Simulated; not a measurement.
# O8Mo2Cu2, r2SCAN: a self-consistent calculation at fixed positions

Program: an electronic-structure code (development build), plane waves with its own PAW datasets. The cell is strained, with displaced atoms. It was generated, and needn't be a real material.

## Input

Lengths are in Å, energies in eV and positions fractional. Keys for the starting density, mixing and convergence are left out.

```yaml
crystal:
  lattice:
    - [4.804239, 0.000492, -0.093158]
    - [-0.219613, 4.808515, -0.018383]
    - [-1.045909, 0.037023, 5.713168]
  atoms:
    - { symbol: O, position: [0.782542, 0.57189, 0.385767] }
    - { symbol: O, position: [0.210991, 0.435658, 0.617188] }
    - { symbol: Mo, position: [0.045319, 0.261287, 0.332852] }
    - { symbol: Mo, position: [0.972663, 0.740222, 0.659502] }
    - { symbol: O, position: [0.223394, 0.950958, 0.402137] }
    - { symbol: O, position: [0.789705, 0.046368, 0.58689] }
    - { symbol: Cu, position: [0.495506, 0.234303, 0.855509] }
    - { symbol: Cu, position: [0.502015, 0.750959, 0.161687] }
    - { symbol: O, position: [0.24927, 0.431661, 0.146941] }
    - { symbol: O, position: [0.755009, 0.574009, 0.844891] }
    - { symbol: O, position: [0.740403, 0.095783, 0.122977] }
    - { symbol: O, position: [0.275018, 0.900667, 0.880747] }
kpoints:
  mp_grid: { grid: [4, 4, 3], shift: [0.5, 0.5, 0.0] }
magnetization:
  spin_polarized: false
scf:
  occupations: { method: fermi_dirac, width: 0.0117 }
  lower_state_search: "off"
hamiltonian:
  pseudopotentials: { kind: paw }
  xc: r2scan
basis:
  ecutwfc: 500
```

## Result

- Free energy: -27744.1293 eV per cell, -2312.0108 eV per atom (its zero depends on the PAW datasets)
- Energy extrapolated to zero smearing: -27744.1284 eV per cell
- Valence electrons: 114
- k-points at the start of the run: 24
- Spin: not polarised

Electrons near each atom are the smooth valence density's integral over a sphere (radii in Å: O 0.95, Mo 1.40, Cu 1.40). The spheres may overlap, only waves up to 11 Å⁻¹ are summed, and the values aren't ionic charges.

| Atom | Electrons |
|---|---|
| O 1 | 5.86 |
| O 2 | 5.86 |
| Mo 3 | 14.12 |
| Mo 4 | 14.21 |
| O 5 | 5.78 |
| O 6 | 5.78 |
| Cu 7 | 18.93 |
| Cu 8 | 19.03 |
| O 9 | 5.77 |
| O 10 | 5.71 |
| O 11 | 5.77 |
| O 12 | 5.78 |

Long-wave Fourier components of the smooth valence density, as the integral over the cell of the density times exp(-iG·r), in electrons:

| h k l | d, Å | Re | Im |
|---|---|---|---|
| 0 0 1 | 5.692 | 4.99 | -1.49 |
| 0 1 0 | 4.809 | 0.00 | 0.69 |
| 1 0 0 | 4.704 | -9.52 | -1.34 |
| 1 0 -1 | 4.042 | -28.6 | -1.28 |
| 0 1 1 | 3.676 | 8.31 | -1.13 |
| 0 1 -1 | 3.670 | -6.08 | -2.41 |
| 1 -1 0 | 3.439 | 0.54 | 0.41 |
| 1 0 1 | 3.317 | -32.0 | 0.79 |
| 1 1 0 | 3.291 | -7.74 | -0.01 |
| 1 -1 -1 | 3.156 | -42.5 | 1.01 |
| 1 1 -1 | 3.036 | 35.3 | 1.76 |
| 0 0 2 | 2.846 | -14.2 | 0.81 |
| 1 -1 1 | 2.769 | 30.4 | -2.33 |
| 1 1 1 | 2.693 | -28.6 | -0.10 |

This state isn't known to be the ground state.
